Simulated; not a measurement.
# NiCuNa2S4, LDA with spin-orbit coupling: a self-consistent calculation at fixed positions

Program: an electronic-structure code (development build), plane waves with its own PAW datasets. The cell is a known structure type with other elements put in, at an estimated volume. It was generated, and needn't be a real material.

## Input

Lengths are in Å, energies in eV and positions fractional. Keys for the starting density, mixing and convergence are left out.

```yaml
crystal:
  lattice:
    - [4.401241, 4.467151, 0.0]
    - [4.401241, -4.467151, 0.0]
    - [4.407975, 0.0, -4.434215]
  atoms:
    - { symbol: Ni, position: [0.0054, 0.9946, 0.5], spin: 2, spin_axis: [-0.01726, -0.81604, 0.57773] }
    - { symbol: Cu, position: [0.25505, 0.74495, 0.0], spin: 1, spin_axis: [-0.01726, -0.81604, 0.57773] }
    - { symbol: Na, position: [0.7966, 0.2034, 0.0] }
    - { symbol: Na, position: [0.5373, 0.4627, 0.5] }
    - { symbol: S, position: [0.6156, 0.8502, 0.9741] }
    - { symbol: S, position: [0.1498, 0.3844, 0.0259] }
    - { symbol: S, position: [0.3335, 0.0803, 0.5618] }
    - { symbol: S, position: [0.9197, 0.6665, 0.4382] }
kpoints:
  mp_grid: { grid: [4, 4, 4], shift: [0.5, 0.5, 0.0] }
magnetization:
  noncollinear: true
  spin_orbit: true
scf:
  occupations: { method: fermi_dirac, width: 0.0771 }
hamiltonian:
  pseudopotentials: { kind: paw_fr }
  xc: lda
basis:
  ecutwfc: 420
```

## Result

- Free energy: -18742.8439 eV per cell, -2342.8555 eV per atom (its zero depends on the PAW datasets)
- Energy extrapolated to zero smearing: -18742.7623 eV per cell
- Valence electrons: 79
- k-points at the start of the run: 64
- Spin: spinor wavefunctions
- Total spin moment of the cell: about (-0.2, -0.1, 0.9) μB

Electrons near each atom are the smooth valence density's integral over a sphere (radii in Å: Ni 1.38, Cu 1.40, Na 1.40, S 1.32). The spheres may overlap, only waves up to 11 Å⁻¹ are summed, and the values aren't ionic charges. The spin moments are the program's own, under a smooth weight round each atom that overlaps its neighbours', so an atom can show some of a neighbour's spin and they needn't add up to the total.

| Atom | Electrons | Spin moment (x, y, z), μB |
|---|---|---|
| Ni 1 | 17.33 | -0.11, -0.05, 0.50 |
| Cu 2 | 18.79 | -0.01, 0.00, 0.02 |
| Na 3 | 8.35 | 0.00, 0.00, 0.00 |
| Na 4 | 8.51 | 0.00, 0.00, 0.01 |
| S 5 | 5.19 | -0.01, -0.01, 0.06 |
| S 6 | 5.19 | -0.01, -0.01, 0.06 |
| S 7 | 5.20 | -0.01, -0.01, 0.06 |
| S 8 | 5.20 | -0.01, -0.01, 0.06 |

Long-wave Fourier components of the smooth valence density, as its integral over the cell times exp(-iG·r), in electrons:

| h k l | d, Å | Re | Im |
|---|---|---|---|
| 0 1 1 | 5.122 | -7.76 | 13.2 |
| 1 0 1 | 5.122 | -7.76 | -13.2 |
| 0 1 0 | 5.117 | 11.1 | 10.7 |
| 1 0 0 | 5.117 | 11.1 | -10.7 |
| 1 -1 0 | 4.467 | 0.12 | 0.72 |
| 0 0 1 | 4.434 | 1.51 | 0.00 |
| 1 1 1 | 4.401 | 1.49 | 0.00 |
| 1 -1 1 | 3.147 | -39.5 | 19.4 |
| 1 -1 -1 | 3.147 | -39.5 | 19.4 |
| 0 2 1 | 3.135 | -40.7 | 1.99 |
| 2 0 1 | 3.135 | -40.7 | -1.99 |
| 1 1 2 | 3.126 | 31.8 | 0.00 |
| 1 1 0 | 3.121 | 31.8 | 0.00 |
| 1 -2 -1 | 2.689 | -11.1 | 5.49 |

This state isn't known to be the ground state.
